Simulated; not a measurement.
# Pd2Cl4Zr3C3, r2SCAN: a self-consistent calculation at fixed positions

Program: an electronic-structure code (development build), plane waves with its own PAW datasets. The cell is a stack of two films. It was generated, and needn't be a real material.

## Input

Lengths are in Å, energies in eV and positions fractional. Keys for the starting density, mixing and convergence are left out.

```yaml
crystal:
  lattice:
    - [3.509495, -0.037504, -0.078614]
    - [-0.035047, 3.360107, 0.022211]
    - [-0.420543, 0.127143, 18.920659]
  atoms:
    - { symbol: Pd, position: [0.466232, 0.449017, 0.463743] }
    - { symbol: Pd, position: [0.972218, 0.91096, 0.148889] }
    - { symbol: Cl, position: [0.7036, 0.961634, 0.534437] }
    - { symbol: Cl, position: [0.837795, 0.404274, 0.231847] }
    - { symbol: Cl, position: [0.171439, 0.431501, 0.079463] }
    - { symbol: Cl, position: [0.363664, 0.948331, 0.36602] }
    - { symbol: Zr, position: [0.08212, 0.984069, 0.685652] }
    - { symbol: Zr, position: [0.593175, 0.483272, 0.798041] }
    - { symbol: Zr, position: [0.064136, 0.888097, 0.914516] }
    - { symbol: C, position: [0.55354, 0.500931, 0.693775] }
    - { symbol: C, position: [0.065192, 0.014861, 0.806619] }
    - { symbol: C, position: [0.583791, 0.489357, 0.920546] }
kpoints:
  mp_grid: { grid: [5, 5, 1], shift: [0.0, 0.5, 0.5] }
magnetization:
  spin_polarized: false
scf:
  occupations: { method: gaussian, width: 0.0172 }
  lower_state_search: "off"
hamiltonian:
  pseudopotentials: { kind: paw }
  xc: r2scan
basis:
  ecutwfc: 500
```

## Result

- Free energy: -31651.0532 eV per cell, -2637.5878 eV per atom (its zero depends on the PAW datasets)
- Energy extrapolated to zero smearing: -31651.0529 eV per cell
- Valence electrons: 112
- k-points at the start of the run: 13
- Spin: not polarised

Electrons near each atom are the smooth valence density's integral over a sphere (radii in Å: Pd 1.40, Cl 1.28, Zr 1.40, C 1.06). The spheres may overlap, only waves up to 11 Å⁻¹ are summed, and the values aren't ionic charges.

| Atom | Electrons |
|---|---|
| Pd 1 | 17.25 |
| Pd 2 | 17.42 |
| Cl 3 | 6.34 |
| Cl 4 | 6.22 |
| Cl 5 | 6.35 |
| Cl 6 | 6.13 |
| Zr 7 | 10.01 |
| Zr 8 | 10.47 |
| Zr 9 | 10.28 |
| C 10 | 3.89 |
| C 11 | 3.94 |
| C 12 | 3.73 |

Long-wave Fourier components of the smooth valence density, as its integral over the cell times exp(-iG·r), in electrons:

| h k l | d, Å | Re | Im |
|---|---|---|---|
| 0 0 1 | 18.905 | 1.20 | 5.19 |
| 0 0 2 | 9.453 | -2.54 | -0.70 |
| 0 0 3 | 6.302 | -27.8 | -15.3 |
| 0 0 4 | 4.726 | -4.76 | 23.3 |
| 0 0 5 | 3.781 | -15.7 | 3.87 |
| 1 0 0 | 3.506 | 4.20 | -0.68 |
| 1 0 -1 | 3.475 | 25.5 | 6.81 |
| 1 0 1 | 3.420 | 25.4 | -6.48 |
| 0 1 0 | 3.359 | 1.54 | 4.86 |
| 1 0 -2 | 3.336 | -17.7 | 16.2 |
| 0 1 1 | 3.315 | 7.65 | 5.32 |
| 0 1 -1 | 3.300 | 6.98 | 9.14 |
| 1 0 2 | 3.241 | -10.3 | -26.3 |
| 0 1 2 | 3.178 | -4.92 | -13.2 |

This state isn't known to be the ground state.
